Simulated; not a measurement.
# Ba2O6Bi2, PBE: a self-consistent calculation at fixed positions

Program: an electronic-structure code (development build), plane waves with its own PAW datasets. The cell matches entry 2106452 of the Crystallography Open Database, at 0.970 times its volume per atom.

## Input

Lengths are in Å, energies in eV and positions fractional. Keys for the starting density, mixing and convergence are left out.

```yaml
crystal:
  lattice:
    - [3.034356, 3.031327, 4.282172]
    - [3.034356, -3.031327, 4.282172]
    - [3.0777, 3.031327, -4.282172]
  atoms:
    - { symbol: Ba, position: [0.2506, 0.5085, 0.2579] }
    - { symbol: Ba, position: [0.7494, 0.4915, 0.7421] }
    - { symbol: O, position: [0.2602, 0.0698, 0.8096] }
    - { symbol: O, position: [0.7398, 0.9302, 0.1904] }
    - { symbol: Bi, position: [0.0, 0.0, 0.0] }
    - { symbol: O, position: [0.2165, 0.0063, 0.298] }
    - { symbol: O, position: [0.2917, 0.4855, 0.702] }
    - { symbol: O, position: [0.7835, 0.9937, 0.702] }
    - { symbol: O, position: [0.7083, 0.5145, 0.298] }
    - { symbol: Bi, position: [0.5, 0.0, 0.5] }
kpoints:
  mp_grid: { grid: [4, 4, 4], shift: [0.5, 0.5, 0.0] }
magnetization:
  spin_polarized: false
scf:
  occupations: { method: gaussian, width: 0.2113 }
  lower_state_search: "off"
hamiltonian:
  pseudopotentials: { kind: paw }
  xc: pbe
basis:
  ecutwfc: 420
```

## Result

- Free energy: -40099.7267 eV per cell, -4009.9727 eV per atom (its zero depends on the PAW datasets)
- Energy extrapolated to zero smearing: -40099.7227 eV per cell
- Valence electrons: 86
- k-points at the start of the run: 20
- Spin: not polarised

Electrons near each atom are the smooth valence density's integral over a sphere (radii in Å: Ba 1.40, O 0.95, Bi 1.40). The spheres may overlap, only waves up to 11 Å⁻¹ are summed, and the values aren't ionic charges.

| Atom | Electrons |
|---|---|
| Ba 1 | 7.38 |
| Ba 2 | 7.38 |
| O 3 | 5.67 |
| O 4 | 5.67 |
| Bi 5 | 12.85 |
| O 6 | 5.67 |
| O 7 | 5.67 |
| O 8 | 5.67 |
| O 9 | 5.67 |
| Bi 10 | 13.19 |

Long-wave Fourier components of the smooth valence density, as its integral over the cell times exp(-iG·r), in electrons:

| h k l | d, Å | Re | Im |
|---|---|---|---|
| 0 0 1 | 4.987 | -3.14 | 0.00 |
| 1 1 0 | 4.963 | -0.79 | 0.00 |
| 0 1 -1 | 4.948 | -1.27 | 0.00 |
| 1 0 0 | 4.948 | -1.27 | 0.00 |
| 0 1 0 | 4.304 | 19.3 | 0.00 |
| 1 0 1 | 4.304 | 19.3 | 0.00 |
| 1 1 -1 | 4.282 | 17.9 | 0.00 |
| 1 1 1 | 3.056 | 10.6 | 0.00 |
| 0 1 -2 | 3.041 | 14.4 | 0.00 |
| 1 0 -1 | 3.041 | 14.4 | 0.00 |
| 1 -1 1 | 3.031 | 13.6 | 0.00 |
| 1 2 -1 | 3.030 | 14.9 | 0.00 |
| 2 1 0 | 3.030 | 14.9 | 0.00 |
| 0 1 1 | 2.603 | 6.91 | 0.00 |

This state isn't known to be the ground state.
